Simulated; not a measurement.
# Ca2Co2Bi4, LDA with spin-orbit coupling: a self-consistent calculation at fixed positions

Program: an electronic-structure code (development build), plane waves with its own PAW datasets. The cell is a known structure type with other elements put in, then strained and with its atoms displaced. It was generated, and needn't be a real material.

## Input

Lengths are in Å, energies in eV and positions fractional. Keys for the starting density, mixing and convergence are left out.

```yaml
crystal:
  lattice:
    - [4.32816, -0.09518, 0.047819]
    - [-0.09518, 4.382772, 0.035636]
    - [0.11774, 0.087745, 11.108896]
  atoms:
    - { symbol: Ca, position: [0.960495, 0.4757, 0.710378] }
    - { symbol: Ca, position: [0.502558, 0.994388, 0.296703] }
    - { symbol: Co, position: [0.07035, 0.027037, 0.013204], spin: 3, spin_axis: [0.0106, 0.0079, 0.99991] }
    - { symbol: Co, position: [0.472355, 0.455252, 0.996069], spin: -3, spin_axis: [0.0106, 0.0079, 0.99991] }
    - { symbol: Bi, position: [0.029976, 0.024311, 0.504345] }
    - { symbol: Bi, position: [0.475592, 0.467885, 0.490873] }
    - { symbol: Bi, position: [0.975916, 0.496435, 0.17236] }
    - { symbol: Bi, position: [0.532595, 0.025137, 0.825992] }
kpoints:
  mp_grid: { grid: [4, 4, 2], shift: [0.5, 0.0, 0.0] }
magnetization:
  noncollinear: true
  spin_orbit: true
scf:
  occupations: { method: fermi_dirac }
hamiltonian:
  pseudopotentials: { kind: paw_fr }
  xc: lda
basis:
  ecutwfc: 420
```

## Result

- Free energy: -62173.7455 eV per cell, -7771.7182 eV per atom (its zero depends on the PAW datasets)
- Energy extrapolated to zero smearing: -62173.6121 eV per cell
- Valence electrons: 114
- k-points at the start of the run: 32
- Spin: spinor wavefunctions
- Total spin moment of the cell: about (-0.4, 3.7, -0.5) μB

Electrons near each atom are the smooth valence density's integral over a sphere (radii in Å: Ca 1.40, Co 1.39, Bi 1.40). The spheres may overlap, only waves up to 11 Å⁻¹ are summed, and the values aren't ionic charges. The spin moments are the program's own, under a smooth weight round each atom that overlaps its neighbours', so an atom can show some of a neighbour's spin and they needn't add up to the total.

| Atom | Electrons | Spin moment (x, y, z), μB |
|---|---|---|
| Ca 1 | 8.51 | 0.00, 0.01, 0.00 |
| Ca 2 | 8.52 | 0.00, 0.01, 0.00 |
| Co 3 | 16.16 | -0.21, 1.71, -0.23 |
| Co 4 | 16.17 | -0.19, 1.70, -0.24 |
| Bi 5 | 13.13 | 0.00, 0.00, 0.00 |
| Bi 6 | 13.13 | 0.00, 0.00, 0.00 |
| Bi 7 | 12.95 | 0.00, 0.02, 0.00 |
| Bi 8 | 12.99 | 0.00, 0.02, 0.00 |

Long-wave Fourier components of the smooth valence density, as its integral over the cell times exp(-iG·r), in electrons:

| h k l | d, Å | Re | Im |
|---|---|---|---|
| 0 0 1 | 11.106 | 12.9 | -1.21 |
| 0 0 2 | 5.553 | 27.2 | -0.58 |
| 0 1 0 | 4.379 | 0.42 | -13.2 |
| 1 0 0 | 4.324 | -1.38 | -6.68 |
| 0 1 1 | 4.097 | 2.08 | 0.97 |
| 1 0 1 | 4.060 | -3.20 | -9.25 |
| 0 1 -1 | 4.051 | -2.59 | -7.74 |
| 1 0 -1 | 4.000 | 1.86 | 1.58 |
| 0 0 3 | 3.702 | -1.58 | -4.18 |
| 0 1 2 | 3.467 | 0.79 | 9.39 |
| 1 0 2 | 3.449 | -1.72 | -39.6 |
| 0 1 -2 | 3.411 | 0.07 | -24.2 |
| 1 0 -2 | 3.376 | -0.80 | 10.6 |
| 1 -1 0 | 3.147 | 13.7 | -6.49 |

This state isn't known to be the ground state.
